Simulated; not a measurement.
# Ag2Sc2O4, PBE with spin-orbit coupling: a self-consistent calculation at fixed positions

Program: an electronic-structure code (development build), plane waves with its own PAW datasets. The cell is a known structure type with other elements put in, then strained and with its atoms displaced. It was generated, and needn't be a real material.

## Input

Lengths are in Å, energies in eV and positions fractional. Keys for the starting density, mixing and convergence are left out.

```yaml
crystal:
  lattice:
    - [1.649098, 2.846462, 0.005925]
    - [-1.6476, 2.845598, 0.001971]
    - [0.015074, 0.017378, 12.571612]
  atoms:
    - { symbol: Ag, position: [0.326572, 0.339549, 0.250959] }
    - { symbol: Ag, position: [0.655789, 0.653072, 0.75004] }
    - { symbol: Sc, position: [0.002472, 0.007546, 0.996525] }
    - { symbol: Sc, position: [0.00318, 0.976997, 0.499926] }
    - { symbol: O, position: [0.327607, 0.319085, 0.081918] }
    - { symbol: O, position: [0.668557, 0.653941, 0.581801] }
    - { symbol: O, position: [0.33013, 0.3196, 0.423237] }
    - { symbol: O, position: [0.663609, 0.668277, 0.917772] }
kpoints:
  mp_grid: { grid: [6, 6, 2], shift: [0.0, 0.0, 0.5] }
magnetization:
  noncollinear: true
  spin_orbit: true
scf:
  occupations: { method: gaussian, width: 0.2601 }
hamiltonian:
  pseudopotentials: { kind: paw_fr }
  xc: pbe
basis:
  ecutwfc: 420
```

## Result

- Free energy: -21735.4742 eV per cell, -2716.9343 eV per atom (its zero depends on the PAW datasets)
- Energy extrapolated to zero smearing: -21735.4742 eV per cell
- Valence electrons: 84
- k-points at the start of the run: 36
- Spin: spinor wavefunctions, with every site's spin moment under 0.01 μB

Electrons near each atom are the smooth valence density's integral over a sphere (radii in Å: Ag 1.40, Sc 1.40, O 0.95). The spheres may overlap, only waves up to 11 Å⁻¹ are summed, and the values aren't ionic charges.

| Atom | Electrons |
|---|---|
| Ag 1 | 17.97 |
| Ag 2 | 18.02 |
| Sc 3 | 9.85 |
| Sc 4 | 9.90 |
| O 5 | 5.67 |
| O 6 | 5.69 |
| O 7 | 5.69 |
| O 8 | 5.70 |

Long-wave Fourier components of the smooth valence density, as the integral over the cell of the density times exp(-iG·r), in electrons:

| h k l | d, Å | Re | Im |
|---|---|---|---|
| 0 0 1 | 12.572 | -0.21 | 0.40 |
| 0 0 2 | 6.286 | -3.50 | 0.42 |
| 0 0 3 | 4.191 | -0.31 | 0.53 |
| 0 0 4 | 3.143 | 31.1 | 0.46 |
| 1 0 0 | 2.853 | -8.94 | -1.04 |
| 0 1 0 | 2.852 | -9.80 | -0.25 |
| 1 1 0 | 2.846 | -7.84 | -1.18 |
| 1 0 1 | 2.785 | -27.6 | -1.11 |
| 0 1 -1 | 2.782 | 27.5 | 0.01 |
| 0 1 1 | 2.781 | -26.6 | -1.66 |
| 1 0 -1 | 2.781 | 27.6 | 1.25 |
| 1 1 1 | 2.777 | 28.2 | 1.12 |
| 1 1 -1 | 2.774 | -28.4 | -3.45 |
| 1 0 2 | 2.602 | 18.3 | 0.27 |

This state isn't known to be the ground state.
